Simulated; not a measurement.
# Zn6P4, r2SCAN: a self-consistent calculation at fixed positions

Program: an electronic-structure code (development build), plane waves with its own PAW datasets. The cell is a slab in vacuum. It was generated, and needn't be a real material.

## Input

Lengths are in Å, energies in eV and positions fractional. Keys for the starting density, mixing and convergence are left out.

```yaml
crystal:
  lattice:
    - [5.743448, 0.0, 0.0]
    - [-0.004465, -5.687178, 0.0]
    - [0.0, 0.0, 21.33659564]
  atoms:
    - { symbol: Zn, position: [0.48938, 0.490134, 0.60098669] }
    - { symbol: Zn, position: [0.007334, 0.496167, 0.59938576] }
    - { symbol: Zn, position: [0.50262, 0.002067, 0.46561304] }
    - { symbol: Zn, position: [0.515612, 0.002985, 0.60162342] }
    - { symbol: Zn, position: [0.999517, 0.993692, 0.46414175] }
    - { symbol: Zn, position: [0.00081, 0.508067, 0.46276229] }
    - { symbol: P, position: [0.265067, 0.264306, 0.39910446] }
    - { symbol: P, position: [0.757766, 0.755909, 0.39837658] }
    - { symbol: P, position: [0.252477, 0.744739, 0.5303404] }
    - { symbol: P, position: [0.760552, 0.250291, 0.53323977] }
kpoints:
  mp_grid: { grid: [3, 3, 1], shift: [0.0, 0.5, 0.0] }
magnetization:
  spin_polarized: false
scf:
  occupations: { method: methfessel_paxton, width: 0.0217 }
  lower_state_search: "off"
hamiltonian:
  pseudopotentials: { kind: paw }
  xc: r2scan
efield:
  axis: 3
  dipole_correction: true
basis:
  ecutwfc: 500
```

## Result

- Free energy: -22985.5883 eV per cell, -2298.5588 eV per atom (its zero depends on the PAW datasets)
- Energy extrapolated to zero smearing: -22985.5884 eV per cell
- Valence electrons: 92
- k-points at the start of the run: 5
- Spin: not polarised

Electrons near each atom are the smooth valence density's integral over a sphere (radii in Å: Zn 1.40, P 1.39). The spheres may overlap, only waves up to 11 Å⁻¹ are summed, and the values aren't ionic charges.

| Atom | Electrons |
|---|---|
| Zn 1 | 11.05 |
| Zn 2 | 11.02 |
| Zn 3 | 11.26 |
| Zn 4 | 10.98 |
| Zn 5 | 11.32 |
| Zn 6 | 11.33 |
| P 7 | 4.12 |
| P 8 | 4.20 |
| P 9 | 4.54 |
| P 10 | 4.54 |

Long-wave Fourier components of the smooth valence density, as its integral over the cell times exp(-iG·r), in electrons:

| h k l | d, Å | Re | Im |
|---|---|---|---|
| 0 0 1 | 21.337 | -81.0 | 9.17 |
| 0 0 2 | 10.668 | 52.8 | -12.7 |
| 0 0 3 | 7.112 | -19.4 | 7.58 |
| 1 0 0 | 5.743 | 0.08 | -0.03 |
| 0 1 0 | 5.687 | -0.30 | -0.30 |
| 1 0 1 | 5.546 | -1.82 | -8.72 |
| 1 0 -1 | 5.546 | -2.03 | 8.76 |
| 0 1 1 | 5.495 | -0.52 | -8.07 |
| 0 1 -1 | 5.495 | -2.42 | 8.26 |
| 0 0 4 | 5.334 | -7.04 | 5.35 |
| 1 0 2 | 5.057 | 6.31 | 14.5 |
| 1 0 -2 | 5.057 | 6.61 | -14.5 |
| 0 1 2 | 5.019 | 4.34 | 14.1 |
| 0 1 -2 | 5.019 | 7.45 | -13.3 |

This state isn't known to be the ground state.
